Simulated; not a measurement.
# LaGe, PBEsol: a self-consistent calculation at fixed positions

Program: an electronic-structure code (development build), plane waves with its own PAW datasets. The cell is a known structure type with other elements put in, at an estimated volume. It was generated, and needn't be a real material.

## Input

Lengths are in Å, energies in eV and positions fractional. Keys for the starting density, mixing and convergence are left out.

```yaml
crystal:
  lattice:
    - [0.0, 3.074178, 3.074178]
    - [3.074178, 0.0, 3.074178]
    - [3.074178, 3.074178, 0.0]
  atoms:
    - { symbol: La, position: [0.5, 0.5, 0.5] }
    - { symbol: Ge, position: [0.0, 0.0, 0.0] }
kpoints:
  mp_grid: { grid: [5, 5, 5], shift: [0.0, 0.0, 0.0] }
magnetization:
  spin_polarized: false
scf:
  occupations: { method: methfessel_paxton, width: 0.0916 }
  lower_state_search: "off"
hamiltonian:
  pseudopotentials: { kind: paw }
  xc: pbesol
basis:
  ecutwfc: 420
```

## Result

- Free energy: -10416.0006 eV per cell, -5208.0003 eV per atom (its zero depends on the PAW datasets)
- Energy extrapolated to zero smearing: -10416.0001 eV per cell
- Valence electrons: 25
- k-points at the start of the run: 10
- Spin: not polarised

Electrons near each atom are the smooth valence density's integral over a sphere (radii in Å: La 1.40, Ge 1.40). The spheres may overlap, only waves up to 11 Å⁻¹ are summed, and the values aren't ionic charges.

| Atom | Electrons |
|---|---|
| La 1 | 8.13 |
| Ge 2 | 12.91 |

Long-wave Fourier components of the smooth valence density, as the integral over the cell of the density times exp(-iG·r), in electrons:

| h k l | d, Å | Re | Im |
|---|---|---|---|
| 0 0 1 | 3.550 | 5.48 | 0.00 |
| 0 1 0 | 3.550 | 5.48 | 0.00 |
| 1 0 0 | 3.550 | 5.48 | 0.00 |
| 1 1 1 | 3.550 | 5.48 | 0.00 |
| 0 1 1 | 3.074 | 13.9 | 0.00 |
| 1 0 1 | 3.074 | 13.9 | 0.00 |
| 1 1 0 | 3.074 | 13.9 | 0.00 |
| 0 1 -1 | 2.174 | 9.66 | 0.00 |
| 1 0 -1 | 2.174 | 9.66 | 0.00 |
| 1 1 2 | 2.174 | 9.66 | 0.00 |
| 1 -1 0 | 2.174 | 9.66 | 0.00 |
| 1 2 1 | 2.174 | 9.66 | 0.00 |
| 2 1 1 | 2.174 | 9.66 | 0.00 |
| 0 1 2 | 1.854 | 5.77 | 0.00 |

This state isn't known to be the ground state.
